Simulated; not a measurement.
# ErS2, PBE +U with spin-orbit coupling: a self-consistent calculation at fixed positions

Program: an electronic-structure code (development build), plane waves with its own PAW datasets. The cell is a crystal's, with a point defect. It was generated, and needn't be a real material.

## Input

Lengths are in Å, energies in eV and positions fractional. Keys for the starting density, mixing and convergence are left out.

```yaml
crystal:
  lattice:
    - [2.030022, -3.505733, 0.043965]
    - [-2.084231, 1.041257, 7.620809]
    - [-1.993435, -3.484609, 0.079073]
  atoms:
    - { symbol: Er, position: [0.04481, 0.032687, 0.99938], spin: 3, spin_axis: [-0.075, 0.89511, 0.4395] }
    - { symbol: S, position: [0.57567, 0.813841, 0.734312] }
    - { symbol: S, position: [0.471571, 0.186383, 0.258368] }
kpoints:
  mp_grid: { grid: [5, 3, 5], shift: [0.0, 0.0, 0.5] }
magnetization:
  noncollinear: true
  spin_orbit: true
scf:
  occupations: { method: fermi_dirac }
hamiltonian:
  pseudopotentials: { kind: paw_fr }
  xc: pbe
  hubbard:
    projectors: all-electron-ortho-atomic
    sites: [{ species: Er, l: f, u_eff: 6.91 }]
basis:
  ecutwfc: 420
```

## Result

- Free energy: -13908.5182 eV per cell, -4636.1727 eV per atom (its zero depends on the PAW datasets)
- Energy extrapolated to zero smearing: -13908.4662 eV per cell
- Valence electrons: 34
- k-points at the start of the run: 75
- Spin: spinor wavefunctions
- Total spin moment of the cell: about (0.5, -0.2, 2.0) μB

Electrons near each atom are the smooth valence density's integral over a sphere (radii in Å: Er 1.40, S 1.32). The spheres may overlap, only waves up to 11 Å⁻¹ are summed, and the values aren't ionic charges. The spin moments are the program's own, under a smooth weight round each atom that overlaps its neighbours', so an atom can show some of a neighbour's spin and they needn't add up to the total.

| Atom | Electrons | Spin moment (x, y, z), μB |
|---|---|---|
| Er 1 | 19.82 | 0.59, -0.20, 2.51 |
| S 2 | 5.10 | -0.06, 0.02, -0.26 |
| S 3 | 5.38 | -0.02, 0.01, -0.12 |

Eigenvalues of the Hubbard occupation matrices (spin and orbital together):

- Er 1 4f: 0.00 0.01 0.02 1.00 1.00 1.00 1.00 1.00 1.00 1.00 1.00 1.00 1.00 1.00

Long-wave Fourier components of the smooth valence density, as its integral over the cell times exp(-iG·r), in electrons:

| h k l | d, Å | Re | Im |
|---|---|---|---|
| 0 1 0 | 7.619 | 23.8 | -4.09 |
| 0 2 0 | 3.810 | 10.1 | -6.58 |
| 1 0 1 | 3.472 | 13.3 | -3.98 |
| 1 -1 0 | 3.461 | 15.0 | -1.20 |
| 0 0 1 | 3.414 | 14.9 | -0.05 |
| 1 0 0 | 3.351 | 8.87 | -3.40 |
| 0 1 1 | 3.351 | 9.09 | -3.22 |
| 1 -1 1 | 3.308 | 9.15 | -0.35 |
| 1 1 1 | 3.029 | 16.9 | -7.18 |
| 1 -2 0 | 2.983 | 18.7 | 1.14 |
| 0 1 -1 | 2.924 | 18.2 | -3.01 |
| 0 2 1 | 2.809 | 9.44 | -5.48 |
| 1 1 0 | 2.784 | 8.97 | -5.89 |
| 1 -2 1 | 2.730 | 11.0 | 2.03 |

This state isn't known to be the ground state. An open f shell has many self-consistent states, and a run often ends in a higher one.
